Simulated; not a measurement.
# Mg5Se5, PBE: a self-consistent calculation at fixed positions

Program: an electronic-structure code (development build), plane waves with its own PAW datasets. The cell is a slab in vacuum. It was generated, and needn't be a real material.

## Input

Lengths are in Å, energies in eV and positions fractional. Keys for the starting density, mixing and convergence are left out.

```yaml
crystal:
  lattice:
    - [3.864116, 0.0, 0.0]
    - [2.000266, -8.381716, 0.0]
    - [0.0, 0.0, 22.17726254]
  atoms:
    - { symbol: Mg, position: [0.924166, 0.914069, 0.38327544] }
    - { symbol: Mg, position: [0.590283, 0.531239, 0.43189693] }
    - { symbol: Mg, position: [0.234236, 0.184513, 0.48197393] }
    - { symbol: Mg, position: [0.878743, 0.786101, 0.53134549] }
    - { symbol: Mg, position: [0.656822, 0.410514, 0.59858276] }
    - { symbol: Se, position: [0.782468, 0.242583, 0.4048824] }
    - { symbol: Se, position: [0.456645, 0.882699, 0.45732016] }
    - { symbol: Se, position: [0.141731, 0.481139, 0.52365671] }
    - { symbol: Se, position: [0.872738, 0.085858, 0.57732431] }
    - { symbol: Se, position: [0.476919, 0.748197, 0.61672456] }
kpoints:
  mp_grid: { grid: [5, 2, 1], shift: [0.0, 0.5, 0.0] }
magnetization:
  spin_polarized: false
scf:
  occupations: { method: fermi_dirac, width: 0.0847 }
  lower_state_search: "off"
hamiltonian:
  pseudopotentials: { kind: paw }
  xc: pbe
efield:
  axis: 3
  dipole_correction: true
basis:
  ecutwfc: 420
```

## Result

- Free energy: -36970.0976 eV per cell, -3697.0098 eV per atom (its zero depends on the PAW datasets)
- Energy extrapolated to zero smearing: -36970.0413 eV per cell
- Valence electrons: 130
- k-points at the start of the run: 5
- Spin: not polarised

Electrons near each atom are the smooth valence density's integral over a sphere (radii in Å: Mg 1.40, Se 1.40). The spheres may overlap, only waves up to 11 Å⁻¹ are summed, and the values aren't ionic charges.

| Atom | Electrons |
|---|---|
| Mg 1 | 8.85 |
| Mg 2 | 8.78 |
| Mg 3 | 9.05 |
| Mg 4 | 9.16 |
| Mg 5 | 8.82 |
| Se 6 | 15.13 |
| Se 7 | 15.26 |
| Se 8 | 15.19 |
| Se 9 | 14.89 |
| Se 10 | 14.87 |

Long-wave Fourier components of the smooth valence density, as its integral over the cell times exp(-iG·r), in electrons:

| h k l | d, Å | Re | Im |
|---|---|---|---|
| 0 0 1 | 22.177 | -114 | 3.15 |
| 0 0 2 | 11.089 | 72.8 | -4.31 |
| 0 1 0 | 8.382 | 6.63 | 2.73 |
| 0 1 1 | 7.840 | -13.1 | -6.94 |
| 0 1 -1 | 7.840 | 3.30 | 4.16 |
| 0 0 3 | 7.392 | -24.4 | 2.72 |
| 0 1 2 | 6.686 | 12.2 | 7.05 |
| 0 1 -2 | 6.686 | -10.9 | -9.60 |
| 0 0 4 | 5.544 | -13.4 | 0.67 |
| 0 1 3 | 5.544 | -4.28 | -5.01 |
| 0 1 -3 | 5.544 | 12.3 | 9.69 |
| 0 1 4 | 4.624 | -6.52 | 4.19 |
| 0 1 -4 | 4.624 | -7.42 | -3.95 |
| 0 0 5 | 4.436 | 30.0 | -3.83 |

This state isn't known to be the ground state.
